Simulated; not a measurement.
# AuCo2B2, r2SCAN: a self-consistent calculation at fixed positions

Program: an electronic-structure code (development build), plane waves with its own PAW datasets. The cell is a known structure type with other elements put in, at an estimated volume. It was generated, and needn't be a real material.

## Input

Lengths are in Å, energies in eV and positions fractional. Keys for the starting density, mixing and convergence are left out.

```yaml
crystal:
  lattice:
    - [0.0, 3.383396, 0.0]
    - [3.383396, 0.0, 0.0]
    - [1.691698, 1.691698, -4.237542]
  atoms:
    - { symbol: Au, position: [0.0, 0.0, 0.0] }
    - { symbol: Co, position: [0.75, 0.25, 0.5] }
    - { symbol: Co, position: [0.25, 0.75, 0.5] }
    - { symbol: B, position: [0.3745, 0.3745, 0.251] }
    - { symbol: B, position: [0.6255, 0.6255, 0.749] }
kpoints:
  mp_grid: { grid: [6, 6, 4], shift: [0.5, 0.5, 0.5] }
magnetization:
  spin_polarized: false
scf:
  occupations: { method: fermi_dirac }
  lower_state_search: "off"
hamiltonian:
  pseudopotentials: { kind: paw }
  xc: r2scan
basis:
  ecutwfc: 500
```

## Result

- Free energy: -23738.6221 eV per cell, -4747.7244 eV per atom (its zero depends on the PAW datasets)
- Energy extrapolated to zero smearing: -23738.5617 eV per cell
- Valence electrons: 59
- k-points at the start of the run: 42
- Spin: not polarised

Electrons near each atom are the smooth valence density's integral over a sphere (radii in Å: Au 1.40, Co 1.39, B 1.15). The spheres may overlap, only waves up to 11 Å⁻¹ are summed, and the values aren't ionic charges.

| Atom | Electrons |
|---|---|
| Au 1 | 18.09 |
| Co 2 | 17.81 |
| Co 3 | 17.81 |
| B 4 | 3.10 |
| B 5 | 3.10 |

Long-wave Fourier components of the smooth valence density, as its integral over the cell times exp(-iG·r), in electrons:

| h k l | d, Å | Re | Im |
|---|---|---|---|
| 0 0 1 | 4.237 | -14.4 | 0.00 |
| 0 1 0 | 3.142 | 10.1 | 0.00 |
| 0 1 1 | 3.142 | 10.1 | 0.00 |
| 1 0 0 | 3.142 | 10.1 | 0.00 |
| 1 0 1 | 3.142 | 10.1 | 0.00 |
| 1 1 1 | 2.392 | -11.2 | 0.00 |
| 1 -1 0 | 2.392 | -11.2 | 0.00 |
| 0 1 2 | 2.168 | 9.10 | 0.00 |
| 0 1 -1 | 2.168 | 9.10 | 0.00 |
| 1 0 2 | 2.168 | 9.10 | 0.00 |
| 1 0 -1 | 2.168 | 9.10 | 0.00 |
| 0 0 2 | 2.119 | 26.7 | 0.00 |
| 1 1 0 | 2.083 | 27.3 | 0.00 |
| 1 1 2 | 2.083 | 27.3 | 0.00 |

This state isn't known to be the ground state.
